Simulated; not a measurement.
# Tb2As2, r2SCAN: a self-consistent calculation at fixed positions

Program: an electronic-structure code (development build), plane waves with its own PAW datasets. The cell matches entry 9008733 of the Crystallography Open Database, at 0.983 times its volume per atom.

## Input

Lengths are in Å, energies in eV and positions fractional. Keys for the starting density, mixing and convergence are left out.

```yaml
crystal:
  lattice:
    - [2.89672597, 2.89672597, 5.79345193]
    - [5.79345193, 2.89672597, 2.89672597]
    - [2.89672597, 5.79345193, 2.89672597]
  atoms:
    - { symbol: Tb, position: [0.0, 0.0, 0.0] }
    - { symbol: Tb, position: [0.5, 0.5, 0.5] }
    - { symbol: As, position: [0.25, 0.25, 0.25] }
    - { symbol: As, position: [0.75, 0.75, 0.75] }
kpoints:
  mp_grid: { grid: [5, 5, 5], shift: [0.0, 0.0, 0.0] }
magnetization:
  spin_polarized: true
scf:
  occupations: { method: fermi_dirac }
hamiltonian:
  pseudopotentials: { kind: paw }
  xc: r2scan
basis:
  ecutwfc: 500
```

## Result

- Free energy: -29650.1396 eV per cell, -7412.5349 eV per atom (its zero depends on the PAW datasets)
- Energy extrapolated to zero smearing: -29650.1283 eV per cell
- Valence electrons: 68
- k-points at the start of the run: 19
- Spin: collinear
- Total spin moment of the cell: about 12.0 μB

Electrons near each atom are the smooth valence density's integral over a sphere (radii in Å: Tb 1.40, As 1.40). The spheres may overlap, only waves up to 11 Å⁻¹ are summed, and the values aren't ionic charges. The spin moments are the program's own, from other spheres that don't overlap.

| Atom | Electrons | Spin moment, μB |
|---|---|---|
| Tb 1 | 16.68 | 5.99 |
| Tb 2 | 16.68 | 5.99 |
| As 3 | 14.32 | -0.06 |
| As 4 | 14.32 | -0.06 |

Long-wave Fourier components of the smooth valence density, as its integral over the cell times exp(-iG·r), in electrons:

| h k l | d, Å | Re | Im |
|---|---|---|---|
| 2 2 2 | 3.345 | 3.07 | 0.00 |
| 1 0 1 | 3.345 | 3.06 | 0.00 |
| 0 1 1 | 3.345 | 3.06 | 0.00 |
| 1 1 0 | 3.345 | 3.06 | 0.00 |
| 1 1 2 | 2.897 | 42.1 | 0.00 |
| 2 1 1 | 2.897 | 42.1 | 0.00 |
| 1 2 1 | 2.897 | 42.1 | 0.00 |
| 3 2 3 | 2.048 | 30.3 | 0.00 |
| 2 3 3 | 2.048 | 30.3 | 0.00 |
| 3 3 2 | 2.048 | 30.3 | 0.00 |
| 1 0 -1 | 2.048 | 30.3 | 0.00 |
| 0 1 -1 | 2.048 | 30.3 | 0.00 |
| 1 -1 0 | 2.048 | 30.3 | 0.00 |
| 3 3 4 | 1.747 | 0.28 | 0.00 |

This state isn't known to be the ground state. An open f shell has many self-consistent states, and a run often ends in a higher one.
